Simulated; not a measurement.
# SmNi2Co2, PBE: a self-consistent calculation at fixed positions

Program: an electronic-structure code (development build), plane waves with its own PAW datasets. The cell is a known structure type with other elements put in, then strained and with its atoms displaced. It was generated, and needn't be a real material.

## Input

Lengths are in Å, energies in eV and positions fractional. Keys for the starting density, mixing and convergence are left out.

```yaml
crystal:
  lattice:
    - [0.000171, 3.914708, 5.2e-05]
    - [3.915505, 0.000171, 7.0e-06]
    - [1.95783, 1.957379, -4.497617]
  atoms:
    - { symbol: Sm, position: [0.972347, 0.982487, 0.03403] }
    - { symbol: Ni, position: [0.647008, 0.238424, 0.531841] }
    - { symbol: Ni, position: [0.255915, 0.713762, 0.521723] }
    - { symbol: Co, position: [0.383195, 0.403101, 0.23275] }
    - { symbol: Co, position: [0.598077, 0.630478, 0.749859] }
kpoints:
  mp_grid: { grid: [5, 5, 4], shift: [0.0, 0.0, 0.5] }
magnetization:
  spin_polarized: false
scf:
  occupations: { method: fermi_dirac, width: 0.0135 }
  lower_state_search: "off"
hamiltonian:
  pseudopotentials: { kind: paw }
  xc: pbe
basis:
  ecutwfc: 420
```

## Result

- Free energy: -30170.3599 eV per cell, -6034.0720 eV per atom (its zero depends on the PAW datasets)
- Energy extrapolated to zero smearing: -30170.3486 eV per cell
- Valence electrons: 86
- k-points at the start of the run: 50
- Spin: not polarised

Electrons near each atom are the smooth valence density's integral over a sphere (radii in Å: Sm 1.40, Ni 1.38, Co 1.39). The spheres may overlap, only waves up to 11 Å⁻¹ are summed, and the values aren't ionic charges.

| Atom | Electrons |
|---|---|
| Sm 1 | 13.79 |
| Ni 2 | 18.23 |
| Ni 3 | 18.21 |
| Co 4 | 17.22 |
| Co 5 | 17.41 |

Long-wave Fourier components of the smooth valence density, as its integral over the cell times exp(-iG·r), in electrons:

| h k l | d, Å | Re | Im |
|---|---|---|---|
| 0 0 1 | 4.498 | -17.9 | 2.85 |
| 0 1 0 | 3.590 | -12.7 | 2.96 |
| 0 1 1 | 3.590 | -5.68 | -0.13 |
| 1 0 0 | 3.590 | -20.8 | -2.47 |
| 1 0 1 | 3.590 | 0.93 | -1.24 |
| 1 1 1 | 2.768 | 7.47 | -6.47 |
| 1 -1 0 | 2.768 | 8.14 | 0.78 |
| 0 1 -1 | 2.381 | 20.5 | 0.31 |
| 0 1 2 | 2.381 | 17.9 | -1.38 |
| 1 0 -1 | 2.380 | 26.5 | 6.51 |
| 1 0 2 | 2.380 | 15.1 | 1.15 |
| 1 1 0 | 2.358 | 30.7 | 11.7 |
| 1 1 2 | 2.358 | 27.8 | 1.71 |
| 1 -1 -1 | 2.357 | 28.4 | 8.75 |

This state isn't known to be the ground state.
